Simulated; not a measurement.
# Ge4, a composed functional: a self-consistent calculation at fixed positions

Program: an electronic-structure code (development build), plane waves with its own PAW datasets. The cell matches entry 1563567 of the Crystallography Open Database, at 0.975 times its volume per atom.

## Input

Lengths are in Å, energies in eV and positions fractional. Keys for the starting density, mixing and convergence are left out.

```yaml
crystal:
  lattice:
    - [0.0, 2.80535204, 2.80535204]
    - [2.80535204, 0.0, 2.80535204]
    - [2.80535204, 2.80535204, 0.0]
  atoms:
    - { symbol: Ge, position: [0.0, 0.0, 0.0] }
    - { symbol: Ge, position: [0.5, 0.0, 0.0] }
    - { symbol: Ge, position: [0.0, 0.0, 0.5] }
    - { symbol: Ge, position: [0.0, 0.5, 0.0] }
kpoints:
  mp_grid: { grid: [6, 6, 6], shift: [0.0, 0.0, 0.0] }
magnetization:
  spin_polarized: false
scf:
  occupations: { method: fermi_dirac }
  lower_state_search: "off"
hamiltonian:
  pseudopotentials: { kind: paw }
  xc: { exchange: r2scan, correlation: pbe }
basis:
  ecutwfc: 500
```

## Result

- Free energy: -17180.3640 eV per cell, -4295.0910 eV per atom (its zero depends on the PAW datasets)
- Energy extrapolated to zero smearing: -17180.3494 eV per cell
- Valence electrons: 56
- k-points at the start of the run: 16
- Spin: not polarised

Electrons near each atom are the smooth valence density's integral over a sphere (radii in Å: Ge 1.40). The spheres may overlap, only waves up to 11 Å⁻¹ are summed, and the values aren't ionic charges.

| Atom | Electrons |
|---|---|
| Ge 1 | 16.24 |
| Ge 2 | 16.24 |
| Ge 3 | 16.24 |
| Ge 4 | 16.24 |

Long-wave Fourier components of the smooth valence density, as its integral over the cell times exp(-iG·r), in electrons:

| h k l | d, Å | Re | Im |
|---|---|---|---|
| 0 1 0 | 3.239 | 20.4 | 0.00 |
| 1 0 0 | 3.239 | 20.4 | 0.00 |
| 0 0 1 | 3.239 | 20.4 | 0.00 |
| 1 1 1 | 3.239 | -20.4 | 0.00 |
| 1 -1 0 | 1.984 | 0.02 | 0.00 |
| 0 1 -1 | 1.984 | 0.02 | 0.00 |
| 1 0 -1 | 1.984 | 0.02 | 0.00 |
| 1 2 1 | 1.984 | -0.02 | 0.00 |
| 2 1 1 | 1.984 | -0.02 | 0.00 |
| 1 1 2 | 1.984 | -0.02 | 0.00 |
| 1 -1 1 | 1.692 | -12.5 | 0.00 |
| 1 -1 -1 | 1.692 | -12.5 | 0.00 |
| 0 2 1 | 1.692 | 12.5 | 0.00 |
| 1 1 -1 | 1.692 | -12.5 | 0.00 |

This state isn't known to be the ground state.
